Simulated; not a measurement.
# Tm2Te2, r2SCAN +U: a self-consistent calculation at fixed positions

Program: an electronic-structure code (development build), plane waves with its own PAW datasets. The cell matches entry 1540816 of the Crystallography Open Database, at 1.017 times its volume per atom.

## Input

Lengths are in Å, energies in eV and positions fractional. Keys for the starting density, mixing and convergence are left out.

```yaml
crystal:
  lattice:
    - [3.19496195, 3.19496195, 6.3899239]
    - [-3.19496195, 3.19496195, 0.0]
    - [3.19496195, 3.19496195, 0.0]
  atoms:
    - { symbol: Tm, position: [0.0, 0.5, 0.5], spin: 2.0 }
    - { symbol: Tm, position: [0.5, 0.0, 0.5], spin: -2.0 }
    - { symbol: Te, position: [0.0, 0.0, 0.0] }
    - { symbol: Te, position: [0.5, 0.5, 0.0] }
kpoints:
  mp_grid: { grid: [3, 4, 5], shift: [0.5, 0.5, 0.5] }
magnetization:
  spin_polarized: true
scf:
  occupations: { method: fermi_dirac, width: 0.0324 }
hamiltonian:
  pseudopotentials: { kind: paw }
  xc: r2scan
  hubbard:
    projectors: all-electron-ortho-atomic
    sites: [{ species: Tm, l: f, u_eff: 3.99 }]
basis:
  ecutwfc: 500
```

## Result

- Free energy: -39841.8191 eV per cell, -9960.4548 eV per atom (its zero depends on the PAW datasets)
- Energy extrapolated to zero smearing: -39841.8191 eV per cell
- Valence electrons: 78
- k-points at the start of the run: 30 (the crystal's symmetry wasn't imposed)
- Spin: collinear
- Total spin moment of the cell: about 0.0 μB

Electrons near each atom are the smooth valence density's integral over a sphere (radii in Å: Tm 1.40, Te 1.40). The spheres may overlap, only waves up to 11 Å⁻¹ are summed, and the values aren't ionic charges. The spin moments are the program's own, from other spheres that don't overlap.

| Atom | Electrons | Spin moment, μB |
|---|---|---|
| Tm 1 | 20.84 | 1.02 |
| Tm 2 | 20.84 | -1.02 |
| Te 3 | 14.30 | 0.00 |
| Te 4 | 14.30 | 0.00 |

Long-wave Fourier components of the smooth valence density, as its integral over the cell times exp(-iG·r), in electrons:

| h k l | d, Å | Re | Im |
|---|---|---|---|
| 1 -1 0 | 3.689 | -12.9 | 0.00 |
| 0 0 1 | 3.689 | -12.9 | 0.00 |
| 1 1 0 | 3.689 | -12.9 | 0.00 |
| 2 0 1 | 3.689 | -12.9 | 0.00 |
| 1 -1 1 | 3.195 | 52.8 | 0.00 |
| 2 0 0 | 3.195 | 52.8 | 0.00 |
| 1 1 1 | 3.195 | 52.8 | 0.00 |
| 0 2 0 | 2.259 | 40.2 | 0.00 |
| 1 1 -1 | 2.259 | 40.2 | 0.00 |
| 1 -1 -1 | 2.259 | 40.2 | 0.00 |
| 2 0 2 | 2.259 | 40.2 | 0.00 |
| 3 1 1 | 2.259 | 40.2 | 0.00 |
| 3 -1 1 | 2.259 | 40.2 | 0.00 |
| 0 2 1 | 1.927 | -11.6 | 0.00 |

This state isn't known to be the ground state. An open f shell has many self-consistent states, and a run often ends in a higher one.
